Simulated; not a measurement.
# RbF3Co, r2SCAN: a self-consistent calculation at fixed positions

Program: an electronic-structure code (development build), plane waves with its own PAW datasets. The cell is a known structure type with other elements put in, then strained and with its atoms displaced. It was generated, and needn't be a real material.

## Input

Lengths are in Å, energies in eV and positions fractional. Keys for the starting density, mixing and convergence are left out.

```yaml
crystal:
  lattice:
    - [4.306824, 0.015823, -0.101237]
    - [0.015823, 4.322413, -0.018651]
    - [-0.101237, -0.018651, 4.310263]
  atoms:
    - { symbol: Rb, position: [0.994305, 0.997866, 0.982679] }
    - { symbol: F, position: [0.0136, 0.500507, 0.5125] }
    - { symbol: F, position: [0.505925, 0.998723, 0.493464] }
    - { symbol: F, position: [0.502074, 0.508748, 0.987621] }
    - { symbol: Co, position: [0.491562, 0.490692, 0.503312] }
kpoints:
  mp_grid: { grid: [4, 4, 4], shift: [0.5, 0.0, 0.0] }
magnetization:
  spin_polarized: false
scf:
  occupations: { method: fermi_dirac }
  lower_state_search: "off"
hamiltonian:
  pseudopotentials: { kind: paw }
  xc: r2scan
basis:
  ecutwfc: 500
```

## Result

- Free energy: -10840.7794 eV per cell, -2168.1559 eV per atom (its zero depends on the PAW datasets)
- Energy extrapolated to zero smearing: -10840.7305 eV per cell
- Valence electrons: 47
- k-points at the start of the run: 32
- Spin: not polarised

Electrons near each atom are the smooth valence density's integral over a sphere (radii in Å: Rb 1.40, F 0.96, Co 1.39). The spheres may overlap, only waves up to 11 Å⁻¹ are summed, and the values aren't ionic charges.

| Atom | Electrons |
|---|---|
| Rb 1 | 7.49 |
| F 2 | 6.69 |
| F 3 | 6.69 |
| F 4 | 6.69 |
| Co 5 | 16.03 |

Long-wave Fourier components of the smooth valence density, as its integral over the cell times exp(-iG·r), in electrons:

| h k l | d, Å | Re | Im |
|---|---|---|---|
| 0 1 0 | 4.322 | -14.6 | -0.33 |
| 0 0 1 | 4.307 | -14.6 | 1.67 |
| 1 0 0 | 4.303 | -14.6 | -0.77 |
| 1 0 -1 | 3.118 | 11.3 | 0.74 |
| 0 1 -1 | 3.064 | 11.2 | 1.94 |
| 1 1 0 | 3.060 | 11.2 | 1.90 |
| 1 -1 0 | 3.039 | 11.2 | 0.97 |
| 0 1 1 | 3.038 | 11.1 | 0.13 |
| 1 0 1 | 2.975 | 11.0 | 1.56 |
| 1 1 -1 | 2.542 | 6.77 | -2.85 |
| 1 -1 -1 | 2.515 | 6.59 | -1.08 |
| 1 -1 1 | 2.452 | 6.23 | 0.47 |
| 1 1 1 | 2.450 | 6.28 | -1.25 |
| 0 2 0 | 2.161 | 25.4 | 0.83 |

This state isn't known to be the ground state.
